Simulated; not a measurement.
# CoHfF6, PBE: a self-consistent calculation at fixed positions

Program: an electronic-structure code (development build), plane waves with its own PAW datasets. The cell is a known structure type with other elements put in, then strained and with its atoms displaced. It was generated, and needn't be a real material.

## Input

Lengths are in Å, energies in eV and positions fractional. Keys for the starting density, mixing and convergence are left out.

```yaml
crystal:
  lattice:
    - [5.526504, 0.038813, -0.034983]
    - [-2.729639, 4.701478, 0.072337]
    - [-2.781877, 1.60822, 4.7311]
  atoms:
    - { symbol: Co, position: [0.046628, 0.966204, 0.059947] }
    - { symbol: Hf, position: [0.541172, 0.537881, 0.489358] }
    - { symbol: F, position: [0.117984, 0.229784, 0.255804] }
    - { symbol: F, position: [0.729828, 0.60563, 0.277849] }
    - { symbol: F, position: [0.364812, 0.853892, 0.213644] }
    - { symbol: F, position: [0.822772, 0.714556, 0.74634] }
    - { symbol: F, position: [0.236466, 0.305135, 0.786997] }
    - { symbol: F, position: [0.668185, 0.134585, 0.741823] }
kpoints:
  mp_grid: { grid: [4, 4, 4], shift: [0.5, 0.0, 0.0] }
magnetization:
  spin_polarized: false
scf:
  occupations: { method: fermi_dirac, width: 0.0384 }
  lower_state_search: "off"
hamiltonian:
  pseudopotentials: { kind: paw }
  xc: pbe
basis:
  ecutwfc: 420
```

## Result

- Free energy: -25701.0218 eV per cell, -3212.6277 eV per atom (its zero depends on the PAW datasets)
- Energy extrapolated to zero smearing: -25700.9896 eV per cell
- Valence electrons: 85
- k-points at the start of the run: 32
- Spin: not polarised

Electrons near each atom are the smooth valence density's integral over a sphere (radii in Å: Co 1.39, Hf 1.40, F 0.96). The spheres may overlap, only waves up to 11 Å⁻¹ are summed, and the values aren't ionic charges.

| Atom | Electrons |
|---|---|
| Co 1 | 16.67 |
| Hf 2 | 24.98 |
| F 3 | 6.67 |
| F 4 | 6.87 |
| F 5 | 6.80 |
| F 6 | 6.84 |
| F 7 | 6.67 |
| F 8 | 6.67 |

Long-wave Fourier components of the smooth valence density, as the integral over the cell of the density times exp(-iG·r), in electrons:

| h k l | d, Å | Re | Im |
|---|---|---|---|
| 0 0 1 | 4.694 | -6.50 | -6.54 |
| 1 0 0 | 4.543 | -6.54 | 3.26 |
| 1 -1 -1 | 4.523 | -7.62 | 0.21 |
| 0 1 0 | 4.444 | -5.84 | 5.79 |
| 1 0 -1 | 3.964 | 39.5 | -9.33 |
| 0 1 1 | 3.963 | 40.8 | -5.20 |
| 1 -1 0 | 3.891 | 39.0 | -6.94 |
| 1 -1 -2 | 2.857 | 22.1 | -6.09 |
| 1 0 1 | 2.839 | 18.6 | -13.7 |
| 0 1 -1 | 2.791 | 20.9 | 0.33 |
| 2 -1 -1 | 2.763 | 12.2 | -8.09 |
| 1 1 0 | 2.751 | 13.2 | -15.2 |
| 1 -2 -1 | 2.717 | 15.3 | 1.40 |
| 0 1 2 | 2.444 | -2.77 | -6.32 |

This state isn't known to be the ground state. Spin polarisation was switched off, and a magnetic state may lie much lower.
